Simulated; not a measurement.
# Cu2Ce2Sn2, PBE +U: a self-consistent calculation at fixed positions

Program: an electronic-structure code (development build), plane waves with its own PAW datasets. The cell is strained, with displaced atoms. It was generated, and needn't be a real material.

## Input

Lengths are in Å, energies in eV and positions fractional. Keys for the starting density, mixing and convergence are left out.

```yaml
crystal:
  lattice:
    - [2.362162, 4.024128, 0.004936]
    - [-2.307784, 3.992733, -0.019239]
    - [0.041487, -0.014171, 8.092113]
  atoms:
    - { symbol: Cu, position: [0.357825, 0.305448, 0.218257], spin: 1.0 }
    - { symbol: Cu, position: [0.69785, 0.615349, 0.760169], spin: 1.0 }
    - { symbol: Ce, position: [0.977627, 0.01308, 0.005747], spin: 1.0 }
    - { symbol: Ce, position: [0.03279, 0.966531, 0.520049], spin: 1.0 }
    - { symbol: Sn, position: [0.302906, 0.374551, 0.762586] }
    - { symbol: Sn, position: [0.671011, 0.678611, 0.236652] }
kpoints:
  mp_grid: { grid: [5, 5, 3], shift: [0.5, 0.0, 0.5] }
magnetization:
  spin_polarized: true
scf:
  occupations: { method: fermi_dirac }
hamiltonian:
  pseudopotentials: { kind: paw }
  xc: pbe
  hubbard:
    projectors: all-electron-ortho-atomic
    sites:
      - { species: Ce, l: f, u_eff: 4.02 }
      - { species: Cu, l: d, u_eff: 6.29 }
basis:
  ecutwfc: 420
```

## Result

- Free energy: -38450.2125 eV per cell, -6408.3688 eV per atom (its zero depends on the PAW datasets)
- Energy extrapolated to zero smearing: -38450.1804 eV per cell
- Valence electrons: 90
- k-points at the start of the run: 38
- Spin: collinear
- Total spin moment of the cell: about 2.1 μB

Electrons near each atom are the smooth valence density's integral over a sphere (radii in Å: Cu 1.40, Ce 1.40, Sn 1.40). The spheres may overlap, only waves up to 11 Å⁻¹ are summed, and the values aren't ionic charges. The spin moments are the program's own, from other spheres that don't overlap.

| Atom | Electrons | Spin moment, μB |
|---|---|---|
| Cu 1 | 18.50 | 0.00 |
| Cu 2 | 18.55 | 0.00 |
| Ce 3 | 9.29 | 0.99 |
| Ce 4 | 9.21 | 1.01 |
| Sn 5 | 12.46 | -0.01 |
| Sn 6 | 12.38 | -0.01 |

Long-wave Fourier components of the smooth valence density, as its integral over the cell times exp(-iG·r), in electrons:

| h k l | d, Å | Re | Im |
|---|---|---|---|
| 0 0 1 | 8.092 | 6.98 | 1.24 |
| 1 0 0 | 4.059 | -10.3 | 1.62 |
| 0 0 2 | 4.046 | -37.9 | -6.57 |
| 0 1 0 | 4.011 | -16.0 | -1.71 |
| 1 1 0 | 4.008 | -11.7 | 0.24 |
| 1 0 1 | 3.638 | -12.2 | 7.15 |
| 1 0 -1 | 3.618 | 6.70 | -6.01 |
| 0 1 -1 | 3.609 | 7.41 | 4.74 |
| 1 1 -1 | 3.597 | -14.3 | -1.73 |
| 1 1 1 | 3.587 | 8.86 | 5.90 |
| 0 1 1 | 3.579 | -12.4 | -12.3 |
| 1 0 2 | 2.876 | 23.3 | -1.11 |
| 0 1 -2 | 2.864 | 36.2 | 3.07 |
| 1 0 -2 | 2.855 | 30.9 | -4.65 |

This state isn't known to be the ground state. An open f shell has many self-consistent states, and a run often ends in a higher one.
